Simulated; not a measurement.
# Na4N4, a composed functional: a self-consistent calculation at fixed positions

Program: an electronic-structure code (development build), plane waves with its own PAW datasets. The cell is a known structure type with other elements put in, then strained and with its atoms displaced. It was generated, and needn't be a real material.

## Input

Lengths are in Å, energies in eV and positions fractional. Keys for the starting density, mixing and convergence are left out.

```yaml
crystal:
  lattice:
    - [3.045544, 4.580178, -0.021926]
    - [3.008869, -4.55574, 0.017338]
    - [0.003325, 0.018959, -4.362703]
  atoms:
    - { symbol: Na, position: [0.343447, 0.63386, 0.741701] }
    - { symbol: Na, position: [0.570882, 0.38744, 0.26866] }
    - { symbol: "N", position: [0.25207, 0.083622, 0.84043] }
    - { symbol: "N", position: [0.714474, 0.82622, 0.251549] }
    - { symbol: "N", position: [0.148147, 0.37045, 0.280209] }
    - { symbol: "N", position: [0.901179, 0.788133, 0.834024] }
    - { symbol: Na, position: [0.830062, 0.203925, 0.759301] }
    - { symbol: Na, position: [0.191615, 0.830424, 0.213745] }
kpoints:
  mp_grid: { grid: [2, 2, 3], shift: [0, 0, 0] }
magnetization:
  spin_polarized: false
scf:
  occupations: { method: fermi_dirac, width: 0.0429 }
hamiltonian:
  pseudopotentials: { kind: paw }
  xc:
    exchange: pbe
    correlation: pbe
    exx: { coeff: 0.396, omega: 0.193 }
basis:
  ecutwfc: 420
```

## Result

The hybrid ran on the mesh above. Its free energy and density were then corrected to a 4×4×4 mesh, by adding the change that a PBE run showed between the two meshes.

- Free energy: -7466.3208 eV per cell, -933.2901 eV per atom (its zero depends on the PAW datasets)
- Valence electrons: 56
- k-points at the start of the run: 8
- Spin: not polarised

Electrons near each atom are the smooth valence density's integral over a sphere (radii in Å: Na 1.40, N 1.02). The spheres may overlap, only waves up to 11 Å⁻¹ are summed, and the values aren't ionic charges.

| Atom | Electrons |
|---|---|
| Na 1 | 8.27 |
| Na 2 | 8.45 |
| N 3 | 4.38 |
| N 4 | 4.29 |
| N 5 | 4.35 |
| N 6 | 4.32 |
| Na 7 | 8.25 |
| Na 8 | 8.62 |

Long-wave Fourier components of the smooth valence density, as its integral over the cell times exp(-iG·r), in electrons:

| h k l | d, Å | Re | Im |
|---|---|---|---|
| 1 0 0 | 5.065 | 0.50 | -4.84 |
| 0 1 0 | 5.028 | -1.27 | 2.77 |
| 1 -1 0 | 4.568 | 0.40 | 0.64 |
| 0 0 1 | 4.363 | 4.48 | -1.20 |
| 1 0 1 | 3.316 | 0.99 | 2.89 |
| 0 1 -1 | 3.301 | 2.16 | -0.98 |
| 1 0 -1 | 3.296 | 4.39 | -6.08 |
| 0 1 1 | 3.289 | 6.30 | 6.10 |
| 1 -1 1 | 3.168 | -12.3 | -8.43 |
| 1 -1 -1 | 3.141 | 12.7 | 0.50 |
| 1 1 0 | 3.027 | 16.4 | 1.71 |
| 2 -1 0 | 2.729 | -5.58 | 6.03 |
| 1 -2 0 | 2.712 | -3.20 | -5.38 |
| 2 0 0 | 2.533 | -11.7 | 1.07 |

This state isn't known to be the ground state.
